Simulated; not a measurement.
# Cr7Ta4, r2SCAN: a self-consistent calculation at fixed positions

Program: an electronic-structure code (development build), plane waves with its own PAW datasets. The cell is a crystal's, with a point defect. It was generated, and needn't be a real material.

## Input

Lengths are in Å, energies in eV and positions fractional. Keys for the starting density, mixing and convergence are left out.

```yaml
crystal:
  lattice:
    - [4.966745, 0.003199, 0.001819]
    - [-2.480602, 4.299215, -0.002253]
    - [0.002977, -0.002539, 8.138996]
  atoms:
    - { symbol: Cr, position: [0.214466, 0.882194, 0.769111] }
    - { symbol: Cr, position: [0.341795, 0.130056, 0.263912] }
    - { symbol: Cr, position: [0.157808, 0.354935, 0.76181] }
    - { symbol: Cr, position: [0.835155, 0.155723, 0.254502] }
    - { symbol: Cr, position: [0.654288, 0.814239, 0.769812] }
    - { symbol: Ta, position: [0.385186, 0.668612, 0.04121] }
    - { symbol: Ta, position: [0.717085, 0.373831, 0.562525] }
    - { symbol: Ta, position: [0.353047, 0.672326, 0.446566] }
    - { symbol: Ta, position: [0.672115, 0.313941, 0.938537] }
    - { symbol: Cr, position: [0.98461, 0.992547, 0.007152] }
    - { symbol: Cr, position: [0.003906, 0.964148, 0.50384] }
kpoints:
  mp_grid: { grid: [4, 4, 3], shift: [0.5, 0.0, 0.5] }
magnetization:
  spin_polarized: false
scf:
  occupations: { method: gaussian, width: 0.0302 }
  lower_state_search: "off"
hamiltonian:
  pseudopotentials: { kind: paw }
  xc: r2scan
basis:
  ecutwfc: 500
```

## Result

- Free energy: -63450.1558 eV per cell, -5768.1960 eV per atom (its zero depends on the PAW datasets)
- Energy extrapolated to zero smearing: -63450.1532 eV per cell
- Valence electrons: 150
- k-points at the start of the run: 24
- Spin: not polarised

Electrons near each atom are the smooth valence density's integral over a sphere (radii in Å: Cr 1.40, Ta 1.40). The spheres may overlap, only waves up to 11 Å⁻¹ are summed, and the values aren't ionic charges.

| Atom | Electrons |
|---|---|
| Cr 1 | 13.88 |
| Cr 2 | 13.51 |
| Cr 3 | 13.85 |
| Cr 4 | 13.54 |
| Cr 5 | 13.99 |
| Ta 6 | 11.26 |
| Ta 7 | 11.12 |
| Ta 8 | 11.07 |
| Ta 9 | 11.21 |
| Cr 10 | 13.80 |
| Cr 11 | 13.65 |

Long-wave Fourier components of the smooth valence density, as its integral over the cell times exp(-iG·r), in electrons:

| h k l | d, Å | Re | Im |
|---|---|---|---|
| 0 0 1 | 8.139 | 2.95 | 14.8 |
| 1 0 0 | 4.304 | 6.06 | -6.43 |
| 0 1 0 | 4.301 | 23.8 | -4.30 |
| 1 -1 0 | 4.299 | 7.86 | 9.93 |
| 0 0 2 | 4.069 | -5.43 | 9.15 |
| 1 0 1 | 3.805 | -1.61 | 4.69 |
| 1 0 -1 | 3.804 | -4.65 | -2.19 |
| 0 1 -1 | 3.804 | 18.5 | 8.16 |
| 1 -1 1 | 3.803 | 0.70 | 9.45 |
| 0 1 1 | 3.802 | -13.3 | -10.3 |
| 1 -1 -1 | 3.800 | 2.51 | 2.20 |
| 1 0 2 | 2.957 | 10.5 | 7.00 |
| 0 1 -2 | 2.957 | -7.14 | 8.59 |
| 1 -1 2 | 2.957 | 6.91 | -8.90 |

This state isn't known to be the ground state.
